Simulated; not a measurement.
# Zr2Al4C5, r2SCAN: a self-consistent calculation at fixed positions

Program: an electronic-structure code (development build), plane waves with its own PAW datasets. The cell is a slab in vacuum. It was generated, and needn't be a real material.

## Input

Lengths are in Å, energies in eV and positions fractional. Keys for the starting density, mixing and convergence are left out.

```yaml
crystal:
  lattice:
    - [13.245342, 0.0, 0.0]
    - [0.32831, -3.178676, 0.0]
    - [0.0, 0.0, 19.43923551]
  atoms:
    - { symbol: Zr, position: [0.894087, 0.157283, 0.4882983] }
    - { symbol: Al, position: [0.515272, 0.318955, 0.56274001] }
    - { symbol: Al, position: [0.058849, 0.558655, 0.453888] }
    - { symbol: C, position: [0.987013, 0.672346, 0.53286804] }
    - { symbol: C, position: [0.809771, 0.647956, 0.43725999] }
    - { symbol: Al, position: [0.18635, 0.520033, 0.54704503] }
    - { symbol: Zr, position: [0.685465, 0.806001, 0.5281549] }
    - { symbol: C, position: [0.585203, 0.335071, 0.46387629] }
    - { symbol: C, position: [0.217053, 0.487936, 0.46602934] }
    - { symbol: Al, position: [0.366228, 0.396282, 0.47165829] }
    - { symbol: C, position: [0.3765, 0.397553, 0.55830083] }
kpoints:
  mp_grid: { grid: [2, 6, 1], shift: [0.0, 0.5, 0.0] }
magnetization:
  spin_polarized: false
scf:
  occupations: { method: fermi_dirac }
  lower_state_search: "off"
hamiltonian:
  pseudopotentials: { kind: paw }
  xc: r2scan
efield:
  axis: 3
  dipole_correction: true
  amplitude: 0.095
basis:
  ecutwfc: 500
```

## Result

- Free energy: -11789.5872 eV per cell, -1071.7807 eV per atom (its zero depends on the PAW datasets)
- Energy extrapolated to zero smearing: -11789.4629 eV per cell
- Valence electrons: 56
- k-points at the start of the run: 6
- Spin: not polarised

Electrons near each atom are the smooth valence density's integral over a sphere (radii in Å: Zr 1.40, Al 1.40, C 1.06). The spheres may overlap, only waves up to 11 Å⁻¹ are summed, and the values aren't ionic charges.

| Atom | Electrons |
|---|---|
| Zr 1 | 10.50 |
| Al 2 | 2.55 |
| Al 3 | 2.62 |
| C 4 | 3.75 |
| C 5 | 3.50 |
| Al 6 | 2.69 |
| Zr 7 | 10.02 |
| C 8 | 3.34 |
| C 9 | 3.85 |
| Al 10 | 2.77 |
| C 11 | 3.77 |

Long-wave Fourier components of the smooth valence density, as its integral over the cell times exp(-iG·r), in electrons:

| h k l | d, Å | Re | Im |
|---|---|---|---|
| 0 0 1 | 19.439 | -53.2 | 0.73 |
| 1 0 0 | 13.175 | 3.55 | 11.7 |
| 1 0 1 | 10.906 | -2.96 | -14.1 |
| 1 0 -1 | 10.906 | -4.42 | -8.78 |
| 0 0 2 | 9.720 | 45.6 | -1.18 |
| 1 0 2 | 7.822 | 2.90 | 15.4 |
| 1 0 -2 | 7.822 | 5.16 | 6.12 |
| 2 0 0 | 6.588 | -3.19 | 3.37 |
| 0 0 3 | 6.480 | -35.3 | 1.27 |
| 2 0 1 | 6.239 | 3.86 | -2.33 |
| 2 0 -1 | 6.239 | 2.25 | -4.08 |
| 1 0 3 | 5.815 | -3.39 | -15.1 |
| 1 0 -3 | 5.815 | -5.41 | -4.18 |
| 2 0 2 | 5.453 | -4.13 | 1.24 |

This state isn't known to be the ground state.
